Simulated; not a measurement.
# Cs4O8Li2V2, a composed functional +U: a self-consistent calculation at fixed positions

Program: an electronic-structure code (development build), plane waves with its own PAW datasets. The cell is a slab in vacuum. It was generated, and needn't be a real material.

## Input

Lengths are in Å, energies in eV and positions fractional. Keys for the starting density, mixing and convergence are left out.

```yaml
crystal:
  lattice:
    - [6.142722, 0.0, 0.0]
    - [-0.126601, -8.186446, 0.0]
    - [0.0, 0.0, 21.36930449]
  atoms:
    - { symbol: Cs, position: [0.506327, 0.048526, 0.40652519] }
    - { symbol: Cs, position: [0.989644, 0.57491, 0.58465361] }
    - { symbol: O, position: [0.508061, 0.421687, 0.43560592] }
    - { symbol: O, position: [0.996084, 0.910464, 0.56471328] }
    - { symbol: O, position: [0.263349, 0.727187, 0.451214] }
    - { symbol: O, position: [0.212796, 0.23864, 0.54658557] }
    - { symbol: O, position: [0.734822, 0.732104, 0.44729844] }
    - { symbol: O, position: [0.754241, 0.207966, 0.5439894] }
    - { symbol: Li, position: [0.021707, 0.819768, 0.47243761] }
    - { symbol: Li, position: [0.510342, 0.329483, 0.52903127] }
    - { symbol: Cs, position: [0.000342, 0.412492, 0.39776681] }
    - { symbol: Cs, position: [0.486951, 0.921357, 0.60223319] }
    - { symbol: O, position: [0.515013, 0.562025, 0.5529601] }
    - { symbol: O, position: [0.99582, 0.060551, 0.44107629] }
    - { symbol: V, position: [0.48434, 0.612248, 0.46994615], spin: 2.0 }
    - { symbol: V, position: [0.008021, 0.110946, 0.53235032], spin: 2.0 }
kpoints:
  mp_grid: { grid: [3, 3, 1], shift: [0.0, 0.5, 0.0] }
magnetization:
  spin_polarized: true
scf:
  occupations: { method: fermi_dirac }
hamiltonian:
  pseudopotentials: { kind: paw }
  xc:
    exchange: { pbe: { weight: 1.0, kappa: 1.063, mu: 0.2727 } }
    correlation: { pbe: { weight: 1.0, beta: 0.0437 } }
  hubbard:
    projectors: all-electron-ortho-atomic
    sites: [{ species: V, l: d, u_eff: 5.06 }]
efield:
  axis: 3
  dipole_correction: true
  amplitude: -0.211
basis:
  ecutwfc: 420
```

## Result

- Free energy: -33840.1605 eV per cell, -2115.0100 eV per atom (its zero depends on the PAW datasets)
- Energy extrapolated to zero smearing: -33840.1604 eV per cell
- Valence electrons: 116
- k-points at the start of the run: 5
- Spin: collinear, with every site's spin moment under 0.01 μB

Electrons near each atom are the smooth valence density's integral over a sphere (radii in Å: Cs 1.40, O 0.95, Li 1.40, V 1.40). The spheres may overlap, only waves up to 11 Å⁻¹ are summed, and the values aren't ionic charges.

| Atom | Electrons |
|---|---|
| Cs 1 | 6.69 |
| Cs 2 | 6.71 |
| O 3 | 5.68 |
| O 4 | 5.67 |
| O 5 | 5.74 |
| O 6 | 5.76 |
| O 7 | 5.60 |
| O 8 | 5.67 |
| Li 9 | 3.86 |
| Li 10 | 3.62 |
| Cs 11 | 6.69 |
| Cs 12 | 6.69 |
| O 13 | 5.65 |
| O 14 | 5.55 |
| V 15 | 13.95 |
| V 16 | 13.97 |

Long-wave Fourier components of the smooth valence density, as its integral over the cell times exp(-iG·r), in electrons:

| h k l | d, Å | Re | Im |
|---|---|---|---|
| 0 0 1 | 21.369 | -105 | -0.77 |
| 0 0 2 | 10.685 | 77.0 | 1.00 |
| 0 1 0 | 8.186 | 0.89 | 1.53 |
| 0 1 1 | 7.645 | -0.81 | 3.34 |
| 0 1 -1 | 7.645 | -0.15 | -6.07 |
| 0 0 3 | 7.123 | -41.6 | -0.49 |
| 0 1 2 | 6.498 | -2.54 | -7.08 |
| 0 1 -2 | 6.498 | 1.56 | 8.87 |
| 1 0 0 | 6.142 | 0.58 | -0.29 |
| 1 0 1 | 5.903 | -0.45 | 4.22 |
| 1 0 -1 | 5.903 | -0.82 | -3.52 |
| 0 1 3 | 5.374 | 9.51 | 9.09 |
| 0 1 -3 | 5.374 | -6.59 | -9.48 |
| 0 0 4 | 5.342 | 9.88 | -0.58 |

This state isn't known to be the ground state.
